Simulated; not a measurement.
# NiO2H2, a composed functional +U: a self-consistent calculation at fixed positions

Program: an electronic-structure code (development build), plane waves with its own PAW datasets. The cell is strained, with displaced atoms. It was generated, and needn't be a real material.

## Input

Lengths are in Å, energies in eV and positions fractional. Keys for the starting density, mixing and convergence are left out.

```yaml
crystal:
  lattice:
    - [3.131927, -0.014125, 0.002355]
    - [-1.578196, 2.749304, 0.014565]
    - [0.003468, 0.026776, 4.596946]
  atoms:
    - { symbol: Ni, position: [0.004284, 0.020304, 0.003575] }
    - { symbol: O, position: [0.352891, 0.687877, 0.209755] }
    - { symbol: O, position: [0.664978, 0.337896, 0.790873] }
    - { symbol: H, position: [0.302297, 0.636712, 0.463591] }
    - { symbol: H, position: [0.656705, 0.324899, 0.543103] }
kpoints:
  mp_grid: { grid: [7, 7, 4], shift: [0.5, 0.0, 0.5] }
magnetization:
  spin_polarized: false
scf:
  occupations: { method: cold, width: 0.0136 }
  lower_state_search: "off"
hamiltonian:
  pseudopotentials: { kind: paw }
  xc: { exchange: { rpw86: 0.24, pbe: 0.76 }, correlation: pbe }
  hubbard:
    projectors: all-electron-ortho-atomic
    sites: [{ species: Ni, l: d, u_eff: 3.19 }]
basis:
  ecutwfc: 420
```

## Result

- Free energy: -7011.7418 eV per cell, -1402.3484 eV per atom (its zero depends on the PAW datasets)
- Energy extrapolated to zero smearing: -7011.7418 eV per cell
- Valence electrons: 32
- k-points at the start of the run: 98
- Spin: not polarised

Electrons near each atom are the smooth valence density's integral over a sphere (radii in Å: Ni 1.38, O 0.95, H 0.66). The spheres may overlap, only waves up to 11 Å⁻¹ are summed, and the values aren't ionic charges.

| Atom | Electrons |
|---|---|
| Ni 1 | 17.86 |
| O 2 | 5.66 |
| O 3 | 5.67 |
| H 4 | 0.67 |
| H 5 | 0.72 |

Eigenvalues of the Hubbard occupation matrices (for one spin):

- Ni 1 3d: 0.59 0.70 0.99 0.99 0.99

Long-wave Fourier components of the smooth valence density, as its integral over the cell times exp(-iG·r), in electrons:

| h k l | d, Å | Re | Im |
|---|---|---|---|
| 0 0 1 | 4.597 | 17.0 | -0.32 |
| 0 1 0 | 2.742 | 8.59 | -1.40 |
| 1 -1 0 | 2.730 | 8.40 | 1.19 |
| 1 0 0 | 2.709 | 7.93 | -0.14 |
| 0 1 1 | 2.367 | 17.8 | -2.18 |
| 1 -1 -1 | 2.352 | 4.95 | 1.28 |
| 0 1 -1 | 2.343 | 4.98 | -0.66 |
| 1 -1 1 | 2.343 | 17.6 | 1.04 |
| 1 0 1 | 2.341 | 5.16 | -0.19 |
| 1 0 -1 | 2.327 | 17.1 | -0.24 |
| 0 0 2 | 2.298 | 6.03 | -0.53 |
| 0 1 2 | 1.772 | 12.9 | -2.00 |
| 1 -1 -2 | 1.762 | 9.34 | 1.37 |
| 1 0 2 | 1.759 | 9.81 | -0.70 |

This state isn't known to be the ground state.
